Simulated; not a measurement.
# Au2Mn2O8, r2SCAN: a self-consistent calculation at fixed positions

Program: an electronic-structure code (development build), plane waves with its own PAW datasets. The cell is a slab in vacuum. It was generated, and needn't be a real material.

## Input

Lengths are in Å, energies in eV and positions fractional. Keys for the starting density, mixing and convergence are left out.

```yaml
crystal:
  lattice:
    - [5.002039, 0.0, 0.0]
    - [-0.13073, -5.878857, 0.0]
    - [0.0, 0.0, 20.96735928]
  atoms:
    - { symbol: Au, position: [0.213263, 0.177633, 0.47661331] }
    - { symbol: Au, position: [0.768233, 0.838527, 0.47380204] }
    - { symbol: Mn, position: [0.157435, 0.719914, 0.57852145] }
    - { symbol: Mn, position: [0.726638, 0.337448, 0.59460799] }
    - { symbol: O, position: [0.854507, 0.11286, 0.51962033] }
    - { symbol: O, position: [0.562217, 0.076342, 0.42084656] }
    - { symbol: O, position: [0.039641, 0.876697, 0.41932625] }
    - { symbol: O, position: [0.439507, 0.917787, 0.52885798] }
    - { symbol: O, position: [0.339956, 0.427278, 0.53841873] }
    - { symbol: O, position: [0.085472, 0.391974, 0.40583582] }
    - { symbol: O, position: [0.626148, 0.669252, 0.40539201] }
    - { symbol: O, position: [0.877197, 0.68854, 0.54160919] }
kpoints:
  mp_grid: { grid: [4, 3, 1], shift: [0.5, 0.0, 0.0] }
magnetization:
  spin_polarized: false
scf:
  occupations: { method: fermi_dirac }
  lower_state_search: "off"
hamiltonian:
  pseudopotentials: { kind: paw }
  xc: r2scan
efield:
  axis: 3
  dipole_correction: true
basis:
  ecutwfc: 500
```

## Result

- Free energy: -38647.9749 eV per cell, -3220.6646 eV per atom (its zero depends on the PAW datasets)
- Energy extrapolated to zero smearing: -38647.7209 eV per cell
- Valence electrons: 116
- k-points at the start of the run: 6
- Spin: not polarised

Electrons near each atom are the smooth valence density's integral over a sphere (radii in Å: Au 1.40, Mn 1.40, O 0.95). The spheres may overlap, only waves up to 11 Å⁻¹ are summed, and the values aren't ionic charges.

| Atom | Electrons |
|---|---|
| Au 1 | 17.87 |
| Au 2 | 19.31 |
| Mn 3 | 15.17 |
| Mn 4 | 13.75 |
| O 5 | 5.69 |
| O 6 | 5.38 |
| O 7 | 5.57 |
| O 8 | 5.58 |
| O 9 | 5.52 |
| O 10 | 5.26 |
| O 11 | 5.38 |
| O 12 | 5.97 |

Long-wave Fourier components of the smooth valence density, as its integral over the cell times exp(-iG·r), in electrons:

| h k l | d, Å | Re | Im |
|---|---|---|---|
| 0 0 1 | 20.967 | -106 | 1.69 |
| 0 0 2 | 10.484 | 79.8 | -2.51 |
| 0 0 3 | 6.989 | -45.6 | 2.15 |
| 0 1 0 | 5.879 | 10.0 | 5.32 |
| 0 1 1 | 5.661 | -10.5 | -13.2 |
| 0 1 -1 | 5.661 | -12.3 | 3.07 |
| 0 0 4 | 5.242 | 13.5 | -0.79 |
| 0 1 2 | 5.128 | 14.1 | 18.7 |
| 0 1 -2 | 5.128 | 15.5 | -10.2 |
| 1 0 0 | 5.001 | 10.8 | 5.33 |
| 1 0 1 | 4.864 | -10.6 | -3.41 |
| 1 0 -1 | 4.864 | -9.10 | -4.82 |
| 1 0 2 | 4.514 | 8.14 | -0.05 |
| 1 0 -2 | 4.514 | 6.81 | 2.20 |

This state isn't known to be the ground state.
